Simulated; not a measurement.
# Y2Cl2Mo2O8, r2SCAN: a self-consistent calculation at fixed positions

Program: an electronic-structure code (development build), plane waves with its own PAW datasets. The cell is strained, with displaced atoms. It was generated, and needn't be a real material.

## Input

Lengths are in Å, energies in eV and positions fractional. Keys for the starting density, mixing and convergence are left out.

```yaml
crystal:
  lattice:
    - [5.555523, 3.632309, -0.075001]
    - [5.468007, -3.508562, 0.085775]
    - [2.164566, 0.169669, -6.479379]
  atoms:
    - { symbol: "Y", position: [0.230226, 0.234912, 0.876921] }
    - { symbol: "Y", position: [0.77755, 0.771556, 0.126521] }
    - { symbol: Cl, position: [0.99528, 0.022583, 0.229967] }
    - { symbol: Cl, position: [0.997216, 0.996693, 0.761297] }
    - { symbol: Mo, position: [0.380233, 0.355922, 0.272402] }
    - { symbol: Mo, position: [0.636849, 0.629845, 0.743645] }
    - { symbol: O, position: [0.290874, 0.297503, 0.539828] }
    - { symbol: O, position: [0.688726, 0.709333, 0.466337] }
    - { symbol: O, position: [0.472824, 0.443034, 0.791488] }
    - { symbol: O, position: [0.53544, 0.541768, 0.212435] }
    - { symbol: O, position: [0.501601, 0.879086, 0.857356] }
    - { symbol: O, position: [0.123885, 0.483299, 0.155404] }
    - { symbol: O, position: [0.492023, 0.111601, 0.158199] }
    - { symbol: O, position: [0.890737, 0.506663, 0.842155] }
kpoints:
  mp_grid: { grid: [3, 3, 3], shift: [0.5, 0.5, 0.0] }
magnetization:
  spin_polarized: false
scf:
  occupations: { method: fermi_dirac, width: 0.0442 }
  lower_state_search: "off"
hamiltonian:
  pseudopotentials: { kind: paw }
  xc: r2scan
basis:
  ecutwfc: 500
```

## Result

- Free energy: -24386.6987 eV per cell, -1741.9071 eV per atom (its zero depends on the PAW datasets)
- Energy extrapolated to zero smearing: -24386.6987 eV per cell
- Valence electrons: 112
- k-points at the start of the run: 14
- Spin: not polarised

Electrons near each atom are the smooth valence density's integral over a sphere (radii in Å: Y 1.40, Cl 1.28, Mo 1.40, O 0.95). The spheres may overlap, only waves up to 11 Å⁻¹ are summed, and the values aren't ionic charges.

| Atom | Electrons |
|---|---|
| Y 1 | 8.77 |
| Y 2 | 8.72 |
| Cl 3 | 6.23 |
| Cl 4 | 6.22 |
| Mo 5 | 14.17 |
| Mo 6 | 13.98 |
| O 7 | 5.80 |
| O 8 | 5.74 |
| O 9 | 5.67 |
| O 10 | 5.71 |
| O 11 | 5.82 |
| O 12 | 5.72 |
| O 13 | 5.85 |
| O 14 | 5.78 |

Long-wave Fourier components of the smooth valence density, as its integral over the cell times exp(-iG·r), in electrons:

| h k l | d, Å | Re | Im |
|---|---|---|---|
| 0 0 1 | 6.477 | 16.2 | -0.09 |
| 1 0 0 | 5.916 | -18.6 | 0.47 |
| 0 1 0 | 5.872 | -17.6 | -1.97 |
| 1 1 0 | 5.229 | -22.5 | -0.18 |
| 1 0 1 | 4.929 | -3.26 | 1.54 |
| 1 1 1 | 4.892 | 19.7 | -0.59 |
| 0 1 1 | 4.689 | -4.22 | -0.74 |
| 0 1 -1 | 4.075 | 8.63 | 1.66 |
| 1 0 -1 | 3.963 | 8.27 | -0.74 |
| 1 -1 0 | 3.567 | 43.8 | -0.26 |
| 1 1 -1 | 3.557 | -28.8 | -0.36 |
| 1 1 2 | 3.250 | -3.88 | -0.59 |
| 2 1 1 | 3.240 | -19.1 | 0.87 |
| 0 0 2 | 3.238 | -29.6 | 1.27 |

This state isn't known to be the ground state.
